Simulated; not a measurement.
# Zn2Tb2, r2SCAN: a self-consistent calculation at fixed positions

Program: an electronic-structure code (development build), plane waves with its own PAW datasets. The cell matches entry 1540130 of the Crystallography Open Database, at 1.024 times its volume per atom.

## Input

Lengths are in Å, energies in eV and positions fractional. Keys for the starting density, mixing and convergence are left out.

```yaml
crystal:
  lattice:
    - [3.60479459, 3.60479459, 0.0]
    - [3.60479459, -3.60479459, 0.0]
    - [0.0, 0.0, 3.60479459]
  atoms:
    - { symbol: Zn, position: [0.0, 0.5, 0.5], spin: 0.0 }
    - { symbol: Zn, position: [0.5, 0.0, 0.5], spin: 0.0 }
    - { symbol: Tb, position: [0.0, 0.0, 0.0], spin: 6.0 }
    - { symbol: Tb, position: [0.5, 0.5, 0.0], spin: 6.0 }
kpoints:
  mp_grid: { grid: [4, 4, 5], shift: [0.5, 0.5, 0.0] }
magnetization:
  spin_polarized: true
scf:
  occupations: { method: fermi_dirac, width: 0.0547 }
hamiltonian:
  pseudopotentials: { kind: paw }
  xc: r2scan
basis:
  ecutwfc: 500
```

## Result

- Free energy: -26566.6295 eV per cell, -6641.6574 eV per atom (its zero depends on the PAW datasets)
- Energy extrapolated to zero smearing: -26566.6094 eV per cell
- Valence electrons: 62
- k-points at the start of the run: 40 (the crystal's symmetry wasn't imposed)
- Spin: collinear
- Total spin moment of the cell: about 13.3 μB

Electrons near each atom are the smooth valence density's integral over a sphere (radii in Å: Zn 1.40, Tb 1.40). The spheres may overlap, only waves up to 11 Å⁻¹ are summed, and the values aren't ionic charges. The spin moments are the program's own, from other spheres that don't overlap.

| Atom | Electrons | Spin moment, μB |
|---|---|---|
| Zn 1 | 11.20 | 0.04 |
| Zn 2 | 11.20 | 0.04 |
| Tb 3 | 16.74 | 6.27 |
| Tb 4 | 16.74 | 6.27 |

Long-wave Fourier components of the smooth valence density, as its integral over the cell times exp(-iG·r), in electrons:

| h k l | d, Å | Re | Im |
|---|---|---|---|
| 1 1 0 | 3.605 | 7.41 | 0.00 |
| 0 0 1 | 3.605 | 7.41 | 0.00 |
| 1 -1 0 | 3.605 | 7.41 | 0.00 |
| 1 1 1 | 2.549 | 35.1 | 0.00 |
| 1 1 -1 | 2.549 | 35.1 | 0.00 |
| 2 0 0 | 2.549 | 35.2 | 0.00 |
| 0 2 0 | 2.549 | 35.2 | 0.00 |
| 1 -1 1 | 2.549 | 35.1 | 0.00 |
| 1 -1 -1 | 2.549 | 35.1 | 0.00 |
| 2 0 1 | 2.081 | 3.11 | 0.00 |
| 2 0 -1 | 2.081 | 3.11 | 0.00 |
| 0 2 1 | 2.081 | 3.11 | 0.00 |
| 0 2 -1 | 2.081 | 3.11 | 0.00 |
| 2 2 0 | 1.802 | 24.7 | 0.00 |

This state isn't known to be the ground state. An open f shell has many self-consistent states, and a run often ends in a higher one.
